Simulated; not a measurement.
# F6NaBiCs2, a composed functional: a self-consistent calculation at fixed positions

Program: an electronic-structure code (development build), plane waves with its own PAW datasets. The cell is a known structure type with other elements put in, at an estimated volume, with no exact symmetry. It was generated, and needn't be a real material.

## Input

Lengths are in Å, energies in eV and positions fractional. Keys for the starting density, mixing and convergence are left out.

```yaml
crystal:
  lattice:
    - [-0.01341754, 4.46151334, 4.47787079]
    - [4.48229711, -0.01348732, 4.47794058]
    - [4.46728251, 4.44656853, 0.00152628]
  atoms:
    - { symbol: F, position: [0.761678, 0.234391, 0.223602] }
    - { symbol: F, position: [0.216665, 0.747775, 0.256594] }
    - { symbol: F, position: [0.228377, 0.75955, 0.749207] }
    - { symbol: F, position: [0.749436, 0.238799, 0.779308] }
    - { symbol: F, position: [0.230756, 0.261568, 0.753173] }
    - { symbol: F, position: [0.774563, 0.760497, 0.231152] }
    - { symbol: Na, position: [0.511487, 0.509859, 0.505306] }
    - { symbol: Bi, position: [0.990342, 0.017681, 0.002075] }
    - { symbol: Cs, position: [0.261262, 0.239273, 0.238393] }
    - { symbol: Cs, position: [0.749447, 0.736724, 0.759201] }
kpoints:
  mp_grid: { grid: [4, 4, 4], shift: [0.5, 0.5, 0.0] }
magnetization:
  spin_polarized: false
scf:
  occupations: { method: fermi_dirac }
  lower_state_search: "off"
hamiltonian:
  pseudopotentials: { kind: paw }
  xc: { exchange: { rpbe: 0.15, b88: 0.85 }, correlation: pbe }
basis:
  ecutwfc: 420
```

## Result

- Free energy: -30176.6238 eV per cell, -3017.6624 eV per atom (its zero depends on the PAW datasets)
- Energy extrapolated to zero smearing: -30176.6238 eV per cell
- Valence electrons: 84
- k-points at the start of the run: 32
- Spin: not polarised

Electrons near each atom are the smooth valence density's integral over a sphere (radii in Å: F 0.96, Na 1.40, Bi 1.40, Cs 1.40). The spheres may overlap, only waves up to 11 Å⁻¹ are summed, and the values aren't ionic charges.

| Atom | Electrons |
|---|---|
| F 1 | 6.79 |
| F 2 | 6.73 |
| F 3 | 6.72 |
| F 4 | 6.76 |
| F 5 | 6.73 |
| F 6 | 6.74 |
| Na 7 | 8.37 |
| Bi 8 | 13.14 |
| Cs 9 | 6.73 |
| Cs 10 | 6.73 |

Long-wave Fourier components of the smooth valence density, as its integral over the cell times exp(-iG·r), in electrons:

| h k l | d, Å | Re | Im |
|---|---|---|---|
| 0 1 0 | 5.176 | 4.85 | -0.64 |
| 1 0 0 | 5.176 | 7.74 | 1.25 |
| 1 1 1 | 5.155 | 6.96 | 0.73 |
| 0 0 1 | 5.153 | 7.30 | 0.25 |
| 0 1 1 | 4.481 | 20.6 | -5.37 |
| 1 1 0 | 4.477 | 20.4 | 1.64 |
| 1 0 1 | 4.461 | 20.5 | 1.97 |
| 1 -1 0 | 3.172 | 10.4 | 0.31 |
| 1 2 1 | 3.168 | 10.2 | -1.80 |
| 1 0 -1 | 3.167 | 10.5 | 3.86 |
| 2 1 1 | 3.160 | 10.7 | -0.64 |
| 0 1 -1 | 3.159 | 10.5 | -1.73 |
| 1 1 2 | 3.151 | 10.8 | -3.08 |
| 0 2 1 | 2.706 | -3.06 | -0.89 |

This state isn't known to be the ground state.
